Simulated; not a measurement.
# BiBa2Sb2, PBE: a self-consistent calculation at fixed positions

Program: an electronic-structure code (development build), plane waves with its own PAW datasets. The cell is strained, with displaced atoms. It was generated, and needn't be a real material.

## Input

Lengths are in Å, energies in eV and positions fractional. Keys for the starting density, mixing and convergence are left out.

```yaml
crystal:
  lattice:
    - [-2.479459, 3.81397, 5.139796]
    - [4.895735, -0.052694, 0.010268]
    - [2.39511, 3.813902, -5.180662]
  atoms:
    - { symbol: Bi, position: [0.982968, 0.918809, 0.974811] }
    - { symbol: Ba, position: [0.76638, 0.236463, 0.370231] }
    - { symbol: Ba, position: [0.298613, 0.800605, 0.752005] }
    - { symbol: Sb, position: [0.673742, 0.448646, 0.751034] }
    - { symbol: Sb, position: [0.32806, 0.481769, 0.330168] }
kpoints:
  mp_grid: { grid: [3, 4, 3], shift: [0.0, 0.0, 0.0] }
magnetization:
  spin_polarized: false
scf:
  occupations: { method: fermi_dirac }
  lower_state_search: "off"
hamiltonian:
  pseudopotentials: { kind: paw }
  xc: pbe
basis:
  ecutwfc: 420
```

## Result

- Free energy: -37268.3172 eV per cell, -7453.6634 eV per atom (its zero depends on the PAW datasets)
- Energy extrapolated to zero smearing: -37268.2842 eV per cell
- Valence electrons: 65
- k-points at the start of the run: 19
- Spin: not polarised

Electrons near each atom are the smooth valence density's integral over a sphere (radii in Å: Bi 1.40, Ba 1.40, Sb 1.40). The spheres may overlap, only waves up to 11 Å⁻¹ are summed, and the values aren't ionic charges.

| Atom | Electrons |
|---|---|
| Bi 1 | 12.83 |
| Ba 2 | 7.35 |
| Ba 3 | 7.38 |
| Sb 4 | 13.15 |
| Sb 5 | 13.08 |

Long-wave Fourier components of the smooth valence density, as its integral over the cell times exp(-iG·r), in electrons:

| h k l | d, Å | Re | Im |
|---|---|---|---|
| 0 0 1 | 6.166 | 1.35 | 5.59 |
| 1 0 0 | 6.105 | -1.06 | 1.65 |
| 1 0 -1 | 5.165 | 23.5 | 3.21 |
| 0 1 0 | 4.430 | -10.5 | 0.04 |
| 1 -1 -1 | 4.417 | -10.6 | -5.61 |
| 1 -1 0 | 4.161 | 7.05 | -5.00 |
| 0 1 1 | 4.079 | 6.69 | 11.2 |
| 1 0 1 | 3.813 | 2.13 | 1.49 |
| 0 1 -1 | 3.255 | 16.8 | 5.99 |
| 2 -1 -1 | 3.226 | 25.6 | -2.83 |
| 1 -1 -2 | 3.205 | 13.1 | -1.04 |
| 1 1 0 | 3.198 | 23.9 | 4.74 |
| 1 0 -2 | 3.151 | 12.4 | 1.17 |
| 2 0 -1 | 3.126 | 0.51 | -2.52 |

This state isn't known to be the ground state.
